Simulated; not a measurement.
# O2GaRb, a composed functional: a self-consistent calculation at fixed positions

Program: an electronic-structure code (development build), plane waves with its own PAW datasets. The cell is a known structure type with other elements put in, at an estimated volume, with no exact symmetry. It was generated, and needn't be a real material.

## Input

Lengths are in Å, energies in eV and positions fractional. Keys for the starting density, mixing and convergence are left out.

```yaml
crystal:
  lattice:
    - [3.42962001, -0.02366952, 0.02190979]
    - [-1.73530807, 3.02772503, 0.01405665]
    - [-1.68057552, 1.07126638, 6.38801438]
  atoms:
    - { symbol: O, position: [0.192364, 0.760942, 0.668319] }
    - { symbol: O, position: [0.824897, 0.276553, 0.336965] }
    - { symbol: Ga, position: [0.505178, 0.48, 0.509067] }
    - { symbol: Rb, position: [0.045726, 0.016647, 0.998556] }
kpoints:
  mp_grid: { grid: [6, 6, 3], shift: [0.0, 0.0, 0.0] }
magnetization:
  spin_polarized: false
scf:
  occupations: { method: cold, width: 0.0149 }
  lower_state_search: "off"
hamiltonian:
  pseudopotentials: { kind: paw }
  xc: { exchange: { rpbe: 0.5, rpw86: 0.5 }, correlation: vwn5 }
basis:
  ecutwfc: 420
```

## Result

- Free energy: -8326.5114 eV per cell, -2081.6279 eV per atom (its zero depends on the PAW datasets)
- Energy extrapolated to zero smearing: -8326.5114 eV per cell
- Valence electrons: 34
- k-points at the start of the run: 56
- Spin: not polarised

Electrons near each atom are the smooth valence density's integral over a sphere (radii in Å: O 0.95, Ga 1.40, Rb 1.40). The spheres may overlap, only waves up to 11 Å⁻¹ are summed, and the values aren't ionic charges.

| Atom | Electrons |
|---|---|
| O 1 | 5.59 |
| O 2 | 5.57 |
| Ga 3 | 11.70 |
| Rb 4 | 7.52 |

Long-wave Fourier components of the smooth valence density, as the integral over the cell of the density times exp(-iG·r), in electrons:

| h k l | d, Å | Re | Im |
|---|---|---|---|
| 0 0 1 | 6.390 | -10.2 | 0.80 |
| 0 0 2 | 3.195 | 8.97 | -0.80 |
| 0 1 0 | 2.971 | -5.17 | -1.48 |
| 1 -1 -1 | 2.962 | -3.34 | 0.22 |
| 1 0 0 | 2.937 | -1.28 | -1.07 |
| 0 1 1 | 2.890 | 5.34 | 1.22 |
| 1 -1 0 | 2.864 | 4.26 | -2.62 |
| 1 0 -1 | 2.816 | 3.67 | -0.58 |
| 1 0 1 | 2.543 | 16.1 | -1.97 |
| 1 -1 -2 | 2.539 | 17.6 | -0.41 |
| 0 1 -1 | 2.533 | 18.3 | 0.40 |
| 0 1 2 | 2.390 | 1.58 | -1.36 |
| 1 -1 1 | 2.365 | 0.88 | 1.47 |
| 1 0 -2 | 2.323 | -0.83 | -1.54 |

This state isn't known to be the ground state.
